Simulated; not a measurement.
# C3B6Fe6, PBE: a self-consistent calculation at fixed positions

Program: an electronic-structure code (development build), plane waves with its own PAW datasets. The cell is a slab in vacuum. It was generated, and needn't be a real material.

## Input

Lengths are in Å, energies in eV and positions fractional. Keys for the starting density, mixing and convergence are left out.

```yaml
crystal:
  lattice:
    - [5.456832, 0.0, 0.0]
    - [0.00922, 2.737423, 0.0]
    - [0.0, 0.0, 20.715889]
  atoms:
    - { symbol: C, position: [0.06193, 0.984176, 0.064294] }
    - { symbol: C, position: [0.204619, 0.007336, 0.19784] }
    - { symbol: C, position: [0.32246, 0.004539, 0.325767] }
    - { symbol: B, position: [0.65176, 0.013785, 0.090618] }
    - { symbol: B, position: [0.782013, 0.000462, 0.223604] }
    - { symbol: B, position: [0.923954, 0.995589, 0.354358] }
    - { symbol: B, position: [0.47611, 0.98583, 0.036832] }
    - { symbol: B, position: [0.619523, 0.004495, 0.167181] }
    - { symbol: B, position: [0.738612, 0.005273, 0.296246] }
    - { symbol: Fe, position: [0.407859, 0.494748, 0.112092] }
    - { symbol: Fe, position: [0.541712, 0.494816, 0.239032] }
    - { symbol: Fe, position: [0.671437, 0.492988, 0.370062] }
    - { symbol: Fe, position: [0.729216, 0.49585, 0.018895] }
    - { symbol: Fe, position: [0.857404, 0.503883, 0.148329] }
    - { symbol: Fe, position: [0.995154, 0.512991, 0.27949] }
kpoints:
  mp_grid: { grid: [4, 7, 1], shift: [0.5, 0.0, 0.0] }
magnetization:
  spin_polarized: false
scf:
  occupations: { method: fermi_dirac }
  lower_state_search: "off"
hamiltonian:
  pseudopotentials: { kind: paw }
  xc: pbe
basis:
  ecutwfc: 420
```

## Result

- Free energy: -28553.0742 eV per cell, -1903.5383 eV per atom (its zero depends on the PAW datasets)
- Energy extrapolated to zero smearing: -28552.7742 eV per cell
- Valence electrons: 126
- k-points at the start of the run: 14
- Spin: not polarised

Electrons near each atom are the smooth valence density's integral over a sphere (radii in Å: C 1.06, B 1.15, Fe 1.40). The spheres may overlap, only waves up to 11 Å⁻¹ are summed, and the values aren't ionic charges.

| Atom | Electrons |
|---|---|
| C 1 | 3.20 |
| C 2 | 3.27 |
| C 3 | 3.20 |
| B 4 | 4.12 |
| B 5 | 4.24 |
| B 6 | 3.25 |
| B 7 | 3.35 |
| B 8 | 4.21 |
| B 9 | 4.03 |
| Fe 10 | 16.60 |
| Fe 11 | 16.79 |
| Fe 12 | 16.11 |
| Fe 13 | 16.12 |
| Fe 14 | 16.68 |
| Fe 15 | 16.57 |

Long-wave Fourier components of the smooth valence density, as its integral over the cell times exp(-iG·r), in electrons:

| h k l | d, Å | Re | Im |
|---|---|---|---|
| 0 0 1 | 20.716 | 32.4 | -89.5 |
| 0 0 2 | 10.358 | -23.7 | -19.7 |
| 0 0 3 | 6.905 | 12.5 | -7.38 |
| 1 0 0 | 5.457 | -11.6 | 35.7 |
| 1 0 1 | 5.277 | 14.1 | 12.0 |
| 1 0 -1 | 5.277 | -26.6 | 1.14 |
| 0 0 4 | 5.179 | -3.48 | -17.2 |
| 1 0 2 | 4.828 | -10.4 | 8.26 |
| 1 0 -2 | 4.828 | -0.97 | -2.48 |
| 1 0 3 | 4.281 | 6.84 | 23.6 |
| 1 0 -3 | 4.281 | -3.79 | 4.08 |
| 0 0 5 | 4.143 | -1.04 | 0.37 |
| 1 0 4 | 3.756 | 4.13 | -0.90 |
| 1 0 -4 | 3.756 | 6.16 | 4.29 |

This state isn't known to be the ground state.
